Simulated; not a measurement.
# PrO3Ba, r2SCAN +U with spin-orbit coupling: a self-consistent calculation at fixed positions

Program: an electronic-structure code (development build), plane waves with its own PAW datasets. The cell is a known structure type with other elements put in, at an estimated volume. It was generated, and needn't be a real material.

## Input

Lengths are in Å, energies in eV and positions fractional. Keys for the starting density, mixing and convergence are left out.

```yaml
crystal:
  lattice:
    - [4.56615767, 0.0, 0.0]
    - [0.0, 4.56615767, 0.0]
    - [0.0, 0.0, 4.56615767]
  atoms:
    - { symbol: Pr, position: [0.0, 0.0, 0.0] }
    - { symbol: O, position: [0.5, 0.0, 0.0] }
    - { symbol: O, position: [0.0, 0.5, 0.0] }
    - { symbol: O, position: [0.0, 0.0, 0.5] }
    - { symbol: Ba, position: [0.5, 0.5, 0.5] }
kpoints:
  mp_grid: { grid: [4, 4, 4], shift: [0.5, 0.5, 0.5] }
magnetization:
  noncollinear: true
  spin_orbit: true
scf:
  occupations: { method: fermi_dirac }
hamiltonian:
  pseudopotentials: { kind: paw_fr }
  xc: r2scan
  hubbard:
    projectors: all-electron-ortho-atomic
    sites: [{ species: Pr, l: f, u_eff: 7.49 }]
basis:
  ecutwfc: 500
```

## Result

- Free energy: -14593.6671 eV per cell, -2918.7334 eV per atom (its zero depends on the PAW datasets)
- Energy extrapolated to zero smearing: -14593.6367 eV per cell
- Valence electrons: 41
- k-points at the start of the run: 32 (the crystal's symmetry wasn't imposed)
- Spin: spinor wavefunctions, with every site's spin moment under 0.01 μB

Electrons near each atom are the smooth valence density's integral over a sphere (radii in Å: Pr 1.40, O 0.95, Ba 1.40). The spheres may overlap, only waves up to 11 Å⁻¹ are summed, and the values aren't ionic charges.

| Atom | Electrons |
|---|---|
| Pr 1 | 10.47 |
| O 2 | 5.63 |
| O 3 | 5.63 |
| O 4 | 5.63 |
| Ba 5 | 7.26 |

Eigenvalues of the Hubbard occupation matrices (spin and orbital together):

- Pr 1 4f: 0.00 0.00 0.01 0.01 0.01 0.01 0.01 0.01 0.04 0.04 0.04 0.04 0.83 0.83

Long-wave Fourier components of the smooth valence density, as the integral over the cell of the density times exp(-iG·r), in electrons:

| h k l | d, Å | Re | Im |
|---|---|---|---|
| 0 0 1 | 4.566 | 8.14 | 0.00 |
| 0 1 0 | 4.566 | 8.14 | 0.00 |
| 1 0 0 | 4.566 | 8.14 | 0.00 |
| 0 1 1 | 3.229 | 5.14 | 0.00 |
| 0 1 -1 | 3.229 | 5.10 | 0.00 |
| 1 0 1 | 3.229 | 5.14 | 0.00 |
| 1 0 -1 | 3.229 | 5.10 | 0.00 |
| 1 1 0 | 3.229 | 5.10 | 0.00 |
| 1 -1 0 | 3.229 | 5.14 | 0.00 |
| 1 1 1 | 2.636 | -10.5 | 0.00 |
| 1 1 -1 | 2.636 | -10.6 | 0.00 |
| 1 -1 1 | 2.636 | -10.5 | 0.00 |
| 1 -1 -1 | 2.636 | -10.5 | 0.00 |
| 0 0 2 | 2.283 | 15.8 | 0.00 |

A later search on this cell and these settings reached a state 330 meV per atom lower, so the state above isn't the ground state. An open f shell has many self-consistent states, and a run often ends in a higher one.
